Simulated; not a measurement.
# Rb2Pa2F12, a composed functional: a self-consistent calculation at fixed positions

Program: an electronic-structure code (development build), plane waves with its own PAW datasets. The cell is strained, with displaced atoms. It was generated, and needn't be a real material.

## Input

Lengths are in Å, energies in eV and positions fractional. Keys for the starting density, mixing and convergence are left out.

```yaml
crystal:
  lattice:
    - [3.969584, 5.977798, 0.033218]
    - [4.066076, -6.042379, 0.064851]
    - [-0.071414, 0.015417, -5.925863]
  atoms:
    - { symbol: Rb, position: [0.254334, 0.760525, 0.530321] }
    - { symbol: Rb, position: [0.737652, 0.238675, 0.434977] }
    - { symbol: Pa, position: [0.515242, 0.998916, 0.981936] }
    - { symbol: Pa, position: [0.968911, 0.468567, 0.972335] }
    - { symbol: F, position: [0.434196, 0.578571, 0.86409] }
    - { symbol: F, position: [0.054013, 0.930985, 0.853451] }
    - { symbol: F, position: [0.564454, 0.440512, 0.153006] }
    - { symbol: F, position: [0.931185, 0.0636, 0.149619] }
    - { symbol: F, position: [0.692839, 0.914202, 0.756843] }
    - { symbol: F, position: [0.79915, 0.566633, 0.767032] }
    - { symbol: F, position: [0.913843, 0.676931, 0.231055] }
    - { symbol: F, position: [0.584495, 0.80407, 0.256483] }
    - { symbol: F, position: [0.291773, 0.071614, 0.220492] }
    - { symbol: F, position: [0.187305, 0.417053, 0.239462] }
    - { symbol: F, position: [0.074203, 0.316948, 0.738499] }
    - { symbol: F, position: [0.433019, 0.21294, 0.749683] }
kpoints:
  mp_grid: { grid: [3, 3, 3], shift: [0.5, 0.5, 0.5] }
magnetization:
  spin_polarized: false
scf:
  occupations: { method: fermi_dirac, width: 0.0582 }
  lower_state_search: "off"
hamiltonian:
  pseudopotentials: { kind: paw }
  xc: { exchange: rpbe, correlation: vwn5 }
basis:
  ecutwfc: 420
```

## Result

- Free energy: -44028.2239 eV per cell, -2751.7640 eV per atom (its zero depends on the PAW datasets)
- Energy extrapolated to zero smearing: -44028.1831 eV per cell
- Valence electrons: 128
- k-points at the start of the run: 14
- Spin: not polarised

Electrons near each atom are the smooth valence density's integral over a sphere (radii in Å: Rb 1.40, Pa 1.40, F 0.96). The spheres may overlap, only waves up to 11 Å⁻¹ are summed, and the values aren't ionic charges.

| Atom | Electrons |
|---|---|
| Rb 1 | 7.50 |
| Rb 2 | 7.52 |
| Pa 3 | 9.57 |
| Pa 4 | 9.74 |
| F 5 | 6.56 |
| F 6 | 6.55 |
| F 7 | 6.55 |
| F 8 | 6.56 |
| F 9 | 6.69 |
| F 10 | 6.71 |
| F 11 | 6.64 |
| F 12 | 6.63 |
| F 13 | 6.61 |
| F 14 | 6.62 |
| F 15 | 6.70 |
| F 16 | 6.63 |

Long-wave Fourier components of the smooth valence density, as the integral over the cell of the density times exp(-iG·r), in electrons:

| h k l | d, Å | Re | Im |
|---|---|---|---|
| 0 1 0 | 6.729 | -0.76 | -1.34 |
| 1 0 0 | 6.630 | -0.51 | 4.36 |
| 1 -1 0 | 6.010 | -6.57 | 1.48 |
| 0 0 1 | 5.925 | 24.0 | 0.58 |
| 0 1 -1 | 4.498 | -0.88 | 0.35 |
| 1 0 -1 | 4.456 | 1.49 | 2.66 |
| 0 1 1 | 4.397 | -0.36 | -1.33 |
| 1 0 1 | 4.380 | -0.05 | 2.35 |
| 1 -1 1 | 4.229 | 7.42 | -2.54 |
| 1 -1 -1 | 4.209 | 7.54 | 1.05 |
| 1 1 0 | 4.017 | -13.6 | -2.90 |
| 1 -2 0 | 3.608 | 1.44 | -0.34 |
| 2 -1 0 | 3.562 | -0.11 | -1.80 |
| 0 2 0 | 3.364 | 12.8 | 3.58 |

This state isn't known to be the ground state.
